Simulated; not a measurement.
# LaO6Se2Ru, r2SCAN: a self-consistent calculation at fixed positions

Program: an electronic-structure code (development build), plane waves with its own PAW datasets. The cell is a known structure type with other elements put in, at an estimated volume. It was generated, and needn't be a real material.

## Input

Lengths are in Å, energies in eV and positions fractional. Keys for the starting density, mixing and convergence are left out.

```yaml
crystal:
  lattice:
    - [2.806761, 2.854645, 4.008516]
    - [2.809738, -2.835075, 4.008516]
    - [5.662674, 0.0, 0.0]
  atoms:
    - { symbol: La, position: [0.5, 0.5, 0.0] }
    - { symbol: O, position: [0.207, 0.749, 0.296] }
    - { symbol: O, position: [0.793, 0.251, 0.704] }
    - { symbol: O, position: [0.803, 0.247, 0.236] }
    - { symbol: O, position: [0.197, 0.753, 0.764] }
    - { symbol: Se, position: [0.752, 0.74, 0.258] }
    - { symbol: Se, position: [0.248, 0.26, 0.742] }
    - { symbol: Ru, position: [0.0, 0.0, 0.5] }
    - { symbol: O, position: [0.262, 0.188, 0.278] }
    - { symbol: O, position: [0.738, 0.812, 0.722] }
kpoints:
  mp_grid: { grid: [4, 4, 4], shift: [0.5, 0.5, 0.0] }
magnetization:
  spin_polarized: false
scf:
  occupations: { method: fermi_dirac }
  lower_state_search: "off"
hamiltonian:
  pseudopotentials: { kind: paw }
  xc: r2scan
basis:
  ecutwfc: 500
```

## Result

- Free energy: -26514.2093 eV per cell, -2651.4209 eV per atom (its zero depends on the PAW datasets)
- Energy extrapolated to zero smearing: -26514.1252 eV per cell
- Valence electrons: 95
- k-points at the start of the run: 32
- Spin: not polarised

Electrons near each atom are the smooth valence density's integral over a sphere (radii in Å: La 1.40, O 0.95, Se 1.40, Ru 1.40). The spheres may overlap, only waves up to 11 Å⁻¹ are summed, and the values aren't ionic charges.

| Atom | Electrons |
|---|---|
| La 1 | 8.70 |
| O 2 | 5.70 |
| O 3 | 5.70 |
| O 4 | 5.69 |
| O 5 | 5.69 |
| Se 6 | 14.44 |
| Se 7 | 14.44 |
| Ru 8 | 17.04 |
| O 9 | 5.71 |
| O 10 | 5.71 |

Long-wave Fourier components of the smooth valence density, as its integral over the cell times exp(-iG·r), in electrons:

| h k l | d, Å | Re | Im |
|---|---|---|---|
| 1 0 0 | 4.645 | 11.3 | 0.00 |
| 0 0 1 | 4.638 | -10.7 | 0.00 |
| 0 1 0 | 4.635 | 7.96 | 0.00 |
| 1 1 1 | 4.613 | -9.42 | 0.00 |
| 0 1 1 | 4.015 | -2.89 | 0.00 |
| 1 0 1 | 4.013 | -2.79 | 0.00 |
| 1 1 0 | 4.008 | 2.43 | 0.00 |
| 1 0 -1 | 2.845 | -25.4 | 0.00 |
| 1 -1 0 | 2.845 | 24.7 | 0.00 |
| 0 1 -1 | 2.839 | -25.6 | 0.00 |
| 2 1 1 | 2.833 | -25.7 | 0.00 |
| 1 1 2 | 2.831 | 25.1 | 0.00 |
| 1 2 1 | 2.828 | -25.6 | 0.00 |
| 1 -1 -1 | 2.427 | -1.51 | 0.00 |

This state isn't known to be the ground state.
